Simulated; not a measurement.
# SeEu, r2SCAN: a self-consistent calculation at fixed positions

Program: an electronic-structure code (development build), plane waves with its own PAW datasets. The cell is a known structure type with other elements put in, at an estimated volume. It was generated, and needn't be a real material.

## Input

Lengths are in Å, energies in eV and positions fractional. Keys for the starting density, mixing and convergence are left out.

```yaml
crystal:
  lattice:
    - [0.0, 2.93272, 2.93272]
    - [2.93272, 0.0, 2.93272]
    - [2.93272, 2.93272, 0.0]
  atoms:
    - { symbol: Se, position: [0.0, 0.0, 0.0] }
    - { symbol: Eu, position: [0.5, 0.5, 0.5] }
kpoints:
  mp_grid: { grid: [5, 5, 5], shift: [0.0, 0.0, 0.0] }
magnetization:
  spin_polarized: false
scf:
  occupations: { method: fermi_dirac, width: 0.0189 }
hamiltonian:
  pseudopotentials: { kind: paw }
  xc: r2scan
basis:
  ecutwfc: 500
```

## Result

- Free energy: -14255.3160 eV per cell, -7127.6580 eV per atom (its zero depends on the PAW datasets)
- Energy extrapolated to zero smearing: -14255.3106 eV per cell
- Valence electrons: 33
- k-points at the start of the run: 63 (the crystal's symmetry wasn't imposed)
- Spin: not polarised

Electrons near each atom are the smooth valence density's integral over a sphere (radii in Å: Se 1.40, Eu 1.40). The spheres may overlap, only waves up to 11 Å⁻¹ are summed, and the values aren't ionic charges.

| Atom | Electrons |
|---|---|
| Se 1 | 15.26 |
| Eu 2 | 14.82 |

Long-wave Fourier components of the smooth valence density, as its integral over the cell times exp(-iG·r), in electrons:

| h k l | d, Å | Re | Im |
|---|---|---|---|
| 1 1 1 | 3.386 | 1.14 | 0.00 |
| 0 0 1 | 3.386 | 1.14 | 0.00 |
| 0 1 0 | 3.386 | 1.14 | 0.00 |
| 1 0 0 | 3.386 | 1.14 | 0.00 |
| 0 1 1 | 2.933 | 20.2 | 0.00 |
| 1 0 1 | 2.933 | 20.2 | 0.00 |
| 1 1 0 | 2.933 | 20.2 | 0.00 |
| 1 1 2 | 2.074 | 14.3 | 0.00 |
| 1 -1 0 | 2.074 | 14.3 | 0.00 |
| 1 2 1 | 2.074 | 14.3 | 0.00 |
| 2 1 1 | 2.074 | 14.3 | 0.00 |
| 0 1 -1 | 2.074 | 14.3 | 0.00 |
| 1 0 -1 | 2.074 | 14.3 | 0.00 |
| 0 2 1 | 1.768 | 1.99 | 0.00 |

This state isn't known to be the ground state.
